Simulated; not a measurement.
# Mo2S3, PBE: a self-consistent calculation at fixed positions

Program: an electronic-structure code (development build), plane waves with its own PAW datasets. The cell is a crystal's, with a point defect. It was generated, and needn't be a real material.

## Input

Lengths are in Å, energies in eV and positions fractional. Keys for the starting density, mixing and convergence are left out.

```yaml
crystal:
  lattice:
    - [1.591353, 2.758181, -0.005892]
    - [-1.583926, 2.753893, -0.007492]
    - [0.006246, -0.030173, 12.360292]
  atoms:
    - { symbol: Mo, position: [0.354798, 0.350892, 0.249012], spin: 2, spin_axis: [1.0, 0.0, 0.0] }
    - { symbol: Mo, position: [0.672037, 0.668978, 0.7584], spin: 2, spin_axis: [-0.5, 0.86602, 0.0] }
    - { symbol: S, position: [0.341639, 0.339451, 0.622812] }
    - { symbol: S, position: [0.318061, 0.326201, 0.873991] }
    - { symbol: S, position: [0.659812, 0.672147, 0.378467] }
kpoints:
  mp_grid: { grid: [6, 7, 2], shift: [0.0, 0.5, 0.5] }
magnetization:
  noncollinear: true
  spin_orbit: false
scf:
  occupations: { method: gaussian, width: 0.0294 }
hamiltonian:
  pseudopotentials: { kind: paw }
  xc: pbe
basis:
  ecutwfc: 420
```

## Result

- Free energy: -12619.9317 eV per cell, -2523.9863 eV per atom (its zero depends on the PAW datasets)
- Energy extrapolated to zero smearing: -12619.9314 eV per cell
- Valence electrons: 46
- k-points at the start of the run: 42
- Spin: spinor wavefunctions
- Total spin moment of the cell: about (0.1, 0.0, 0.0) μB

Electrons near each atom are the smooth valence density's integral over a sphere (radii in Å: Mo 1.40, S 1.32). The spheres may overlap, only waves up to 11 Å⁻¹ are summed, and the values aren't ionic charges. The spin moments are the program's own, under a smooth weight round each atom that overlaps its neighbours', so an atom can show some of a neighbour's spin and they needn't add up to the total.

| Atom | Electrons | Spin moment (x, y, z), μB |
|---|---|---|
| Mo 1 | 12.47 | 0.07, 0.00, 0.00 |
| Mo 2 | 12.98 | 0.00, 0.00, 0.00 |
| S 3 | 5.34 | 0.00, 0.00, 0.00 |
| S 4 | 5.65 | 0.00, 0.00, 0.00 |
| S 5 | 5.39 | 0.00, 0.00, 0.00 |

Long-wave Fourier components of the smooth valence density, as its integral over the cell times exp(-iG·r), in electrons:

| h k l | d, Å | Re | Im |
|---|---|---|---|
| 0 0 1 | 12.360 | -3.42 | 4.06 |
| 0 0 2 | 6.180 | -23.5 | 6.08 |
| 0 0 3 | 4.120 | 0.72 | 2.81 |
| 0 0 4 | 3.090 | 7.69 | -1.56 |
| 1 1 0 | 2.756 | -9.11 | 2.57 |
| 1 0 0 | 2.755 | -10.9 | -1.27 |
| 0 1 0 | 2.748 | -10.7 | -1.32 |
| 1 1 -1 | 2.693 | -8.08 | 3.49 |
| 1 0 -1 | 2.689 | 8.30 | -1.26 |
| 1 0 1 | 2.688 | -6.55 | -0.77 |
| 1 1 1 | 2.687 | 8.61 | -1.91 |
| 0 1 -1 | 2.685 | 8.10 | -0.89 |
| 0 1 1 | 2.681 | -6.75 | -1.17 |
| 1 1 -2 | 2.522 | 2.74 | 0.84 |

This state isn't known to be the ground state.
